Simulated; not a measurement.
# Sr4Ru4Ge4, r2SCAN +U: a self-consistent calculation at fixed positions

Program: an electronic-structure code (development build), plane waves with its own PAW datasets. The cell is a known structure type with other elements put in, at an estimated volume. It was generated, and needn't be a real material.

## Input

Lengths are in Å, energies in eV and positions fractional. Keys for the starting density, mixing and convergence are left out.

```yaml
crystal:
  lattice:
    - [5.880741, 0.0, 0.0]
    - [0.0, 4.286406, 0.0]
    - [0.0, 0.0, 11.706442]
  atoms:
    - { symbol: Sr, position: [0.1194, 0.25, 0.35634] }
    - { symbol: Sr, position: [0.3806, 0.75, 0.85634] }
    - { symbol: Sr, position: [0.6194, 0.25, 0.14366] }
    - { symbol: Sr, position: [0.8806, 0.75, 0.64366] }
    - { symbol: Ru, position: [0.1006, 0.25, 0.04415] }
    - { symbol: Ru, position: [0.3994, 0.75, 0.54415] }
    - { symbol: Ru, position: [0.6006, 0.25, 0.45585] }
    - { symbol: Ru, position: [0.8994, 0.75, 0.95585] }
    - { symbol: Ge, position: [0.3646, 0.25, 0.62877] }
    - { symbol: Ge, position: [0.1354, 0.75, 0.12877] }
    - { symbol: Ge, position: [0.8646, 0.25, 0.87123] }
    - { symbol: Ge, position: [0.6354, 0.75, 0.37123] }
kpoints:
  mp_grid: { grid: [3, 4, 2], shift: [0.5, 0.5, 0.5] }
magnetization:
  spin_polarized: false
scf:
  occupations: { method: cold, width: 0.2819 }
  lower_state_search: "off"
hamiltonian:
  pseudopotentials: { kind: paw }
  xc: r2scan
  hubbard:
    projectors: all-electron-ortho-atomic
    sites: [{ species: Ru, l: d, u_eff: 0.9 }]
basis:
  ecutwfc: 500
```

## Result

- Free energy: -54995.5558 eV per cell, -4582.9630 eV per atom (its zero depends on the PAW datasets)
- Energy extrapolated to zero smearing: -54995.5867 eV per cell
- Valence electrons: 160
- k-points at the start of the run: 4
- Spin: not polarised

Electrons near each atom are the smooth valence density's integral over a sphere (radii in Å: Sr 1.40, Ru 1.40, Ge 1.40). The spheres may overlap, only waves up to 11 Å⁻¹ are summed, and the values aren't ionic charges.

| Atom | Electrons |
|---|---|
| Sr 1 | 8.01 |
| Sr 2 | 8.01 |
| Sr 3 | 8.01 |
| Sr 4 | 8.01 |
| Ru 5 | 15.40 |
| Ru 6 | 15.40 |
| Ru 7 | 15.40 |
| Ru 8 | 15.40 |
| Ge 9 | 13.28 |
| Ge 10 | 13.28 |
| Ge 11 | 13.28 |
| Ge 12 | 13.28 |

Eigenvalues of the Hubbard occupation matrices (for one spin):

- Ru 5 4d: 0.62 0.73 0.79 0.83 0.88
- Ru 6 4d: 0.62 0.73 0.79 0.83 0.88
- Ru 7 4d: 0.62 0.73 0.79 0.83 0.88
- Ru 8 4d: 0.62 0.73 0.79 0.83 0.88

Long-wave Fourier components of the smooth valence density, as its integral over the cell times exp(-iG·r), in electrons:

| h k l | d, Å | Re | Im |
|---|---|---|---|
| 0 0 2 | 5.853 | 38.0 | 0.00 |
| 1 0 1 | 5.255 | 50.9 | 0.00 |
| 1 0 -1 | 5.255 | 50.9 | 0.00 |
| 1 0 2 | 4.149 | -32.7 | 0.00 |
| 1 0 -2 | 4.149 | 32.7 | 0.00 |
| 0 1 1 | 4.025 | -0.36 | 0.00 |
| 0 1 -1 | 4.025 | 0.36 | 0.00 |
| 1 1 1 | 3.321 | 5.87 | 0.00 |
| 1 1 -1 | 3.321 | 5.87 | 0.00 |
| 1 -1 1 | 3.321 | -5.87 | 0.00 |
| 1 -1 -1 | 3.321 | -5.87 | 0.00 |
| 1 0 3 | 3.252 | 15.5 | 0.00 |
| 1 0 -3 | 3.252 | 15.5 | 0.00 |
| 1 1 2 | 2.981 | 22.0 | 0.00 |

This state isn't known to be the ground state.
